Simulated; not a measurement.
# Sr3As2N8, r2SCAN: a self-consistent calculation at fixed positions

Program: an electronic-structure code (development build), plane waves with its own PAW datasets. The cell is a known structure type with other elements put in, at an estimated volume. It was generated, and needn't be a real material.

## Input

Lengths are in Å, energies in eV and positions fractional. Keys for the starting density, mixing and convergence are left out.

```yaml
crystal:
  lattice:
    - [2.884064, 4.995343, 0.0]
    - [-2.884064, 4.995343, 0.0]
    - [0.0, -3.330228, 6.990128]
  atoms:
    - { symbol: Sr, position: [0.0, 0.0, 0.0] }
    - { symbol: Sr, position: [0.203, 0.203, 0.609] }
    - { symbol: Sr, position: [0.797, 0.797, 0.391] }
    - { symbol: As, position: [0.405, 0.405, 0.215] }
    - { symbol: As, position: [0.595, 0.595, 0.785] }
    - { symbol: "N", position: [0.323, 0.323, 0.969] }
    - { symbol: "N", position: [0.677, 0.677, 0.031] }
    - { symbol: "N", position: [0.733, 0.225, 0.691] }
    - { symbol: "N", position: [0.733, 0.733, 0.691] }
    - { symbol: "N", position: [0.225, 0.733, 0.691] }
    - { symbol: "N", position: [0.267, 0.775, 0.309] }
    - { symbol: "N", position: [0.775, 0.267, 0.309] }
    - { symbol: "N", position: [0.267, 0.267, 0.309] }
kpoints:
  mp_grid: { grid: [4, 4, 3], shift: [0.0, 0.0, 0.0] }
magnetization:
  spin_polarized: false
scf:
  occupations: { method: gaussian, width: 0.1645 }
  lower_state_search: "off"
hamiltonian:
  pseudopotentials: { kind: paw }
  xc: r2scan
basis:
  ecutwfc: 500
```

## Result

- Free energy: -23465.0693 eV per cell, -1805.0053 eV per atom (its zero depends on the PAW datasets)
- Energy extrapolated to zero smearing: -23464.9398 eV per cell
- Valence electrons: 100
- k-points at the start of the run: 17
- Spin: not polarised

Electrons near each atom are the smooth valence density's integral over a sphere (radii in Å: Sr 1.40, As 1.40, N 1.02). The spheres may overlap, only waves up to 11 Å⁻¹ are summed, and the values aren't ionic charges.

| Atom | Electrons |
|---|---|
| Sr 1 | 8.01 |
| Sr 2 | 8.05 |
| Sr 3 | 8.05 |
| As 4 | 15.81 |
| As 5 | 15.81 |
| N 6 | 4.77 |
| N 7 | 4.77 |
| N 8 | 4.69 |
| N 9 | 4.69 |
| N 10 | 4.69 |
| N 11 | 4.69 |
| N 12 | 4.69 |
| N 13 | 4.69 |

Long-wave Fourier components of the smooth valence density, as its integral over the cell times exp(-iG·r), in electrons:

| h k l | d, Å | Re | Im |
|---|---|---|---|
| 0 0 1 | 6.990 | 0.31 | 0.00 |
| 0 1 0 | 4.859 | -13.7 | 0.00 |
| 1 1 -1 | 4.859 | -13.7 | 0.00 |
| 1 0 0 | 4.859 | -13.7 | 0.00 |
| 1 1 0 | 4.510 | 7.32 | 0.00 |
| 0 1 -1 | 4.510 | 7.32 | 0.00 |
| 1 0 -1 | 4.510 | 7.32 | 0.00 |
| 0 1 1 | 3.616 | -15.1 | 0.00 |
| 1 1 -2 | 3.616 | -15.1 | 0.00 |
| 1 0 1 | 3.616 | -15.1 | 0.00 |
| 0 0 2 | 3.495 | -21.6 | 0.00 |
| 0 1 -2 | 3.212 | 25.2 | 0.00 |
| 1 1 1 | 3.212 | 25.2 | 0.00 |
| 1 0 -2 | 3.212 | 25.2 | 0.00 |

This state isn't known to be the ground state.
